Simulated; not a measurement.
# Ba3In2O6, a composed functional: a self-consistent calculation at fixed positions

Program: an electronic-structure code (development build), plane waves with its own PAW datasets. The cell is a known structure type with other elements put in, at an estimated volume, with no exact symmetry. It was generated, and needn't be a real material.

## Input

Lengths are in Å, energies in eV and positions fractional. Keys for the starting density, mixing and convergence are left out.

```yaml
crystal:
  lattice:
    - [0.03850772, 4.18707674, 0.01131353]
    - [4.23151464, 0.03850772, 0.07202095]
    - [1.94833594, 2.0834684, -10.92066335]
  atoms:
    - { symbol: Ba, position: [0.492143, 0.522196, 0.007321] }
    - { symbol: Ba, position: [0.297256, 0.335614, 0.378575] }
    - { symbol: Ba, position: [0.615897, 0.659337, 0.639308] }
    - { symbol: In, position: [0.084657, 0.062755, 0.801083] }
    - { symbol: In, position: [0.892314, 0.956397, 0.200549] }
    - { symbol: O, position: [0.612369, 0.0821, 0.832269] }
    - { symbol: O, position: [0.099374, 0.611192, 0.830487] }
    - { symbol: O, position: [0.410895, 0.845614, 0.174059] }
    - { symbol: O, position: [0.911534, 0.446061, 0.152899] }
    - { symbol: O, position: [0.182119, 0.207837, 0.612593] }
    - { symbol: O, position: [0.802786, 0.820643, 0.3774] }
kpoints:
  mp_grid: { grid: [5, 4, 2], shift: [0.0, 0.0, 0.5] }
magnetization:
  spin_polarized: false
scf:
  occupations: { method: gaussian, width: 0.0124 }
  lower_state_search: "off"
hamiltonian:
  pseudopotentials: { kind: paw }
  xc:
    exchange: { pbe: { weight: 1.0, kappa: 1.02, mu: 0.1673 } }
    correlation: { pbe: { weight: 1.0, beta: 0.0813 } }
basis:
  ecutwfc: 420
```

## Result

- Free energy: -32168.6140 eV per cell, -2924.4195 eV per atom (its zero depends on the PAW datasets)
- Energy extrapolated to zero smearing: -32168.6140 eV per cell
- Valence electrons: 92
- k-points at the start of the run: 20
- Spin: not polarised

Electrons near each atom are the smooth valence density's integral over a sphere (radii in Å: Ba 1.40, In 1.40, O 0.95). The spheres may overlap, only waves up to 11 Å⁻¹ are summed, and the values aren't ionic charges.

| Atom | Electrons |
|---|---|
| Ba 1 | 7.46 |
| Ba 2 | 7.37 |
| Ba 3 | 7.37 |
| In 4 | 12.07 |
| In 5 | 11.85 |
| O 6 | 5.66 |
| O 7 | 5.69 |
| O 8 | 5.63 |
| O 9 | 5.64 |
| O 10 | 5.61 |
| O 11 | 5.63 |

Long-wave Fourier components of the smooth valence density, as its integral over the cell times exp(-iG·r), in electrons:

| h k l | d, Å | Re | Im |
|---|---|---|---|
| 0 0 1 | 10.957 | 7.55 | 0.17 |
| 0 0 2 | 5.479 | -21.3 | -0.55 |
| 0 1 0 | 4.179 | 8.59 | 2.71 |
| 0 1 1 | 4.127 | 7.46 | 3.38 |
| 1 0 0 | 4.116 | 8.33 | -0.23 |
| 1 0 1 | 4.108 | 10.5 | 1.74 |
| 0 1 -1 | 3.715 | -7.77 | 1.75 |
| 0 0 3 | 3.652 | -16.3 | -2.05 |
| 1 0 -1 | 3.640 | -9.12 | 1.97 |
| 1 0 2 | 3.625 | -10.6 | 0.30 |
| 0 1 2 | 3.607 | -14.5 | 1.56 |
| 0 1 -2 | 3.096 | -16.6 | -5.73 |
| 1 0 -2 | 3.035 | -14.3 | -3.15 |
| 1 0 3 | 3.020 | -15.7 | -1.90 |

This state isn't known to be the ground state.
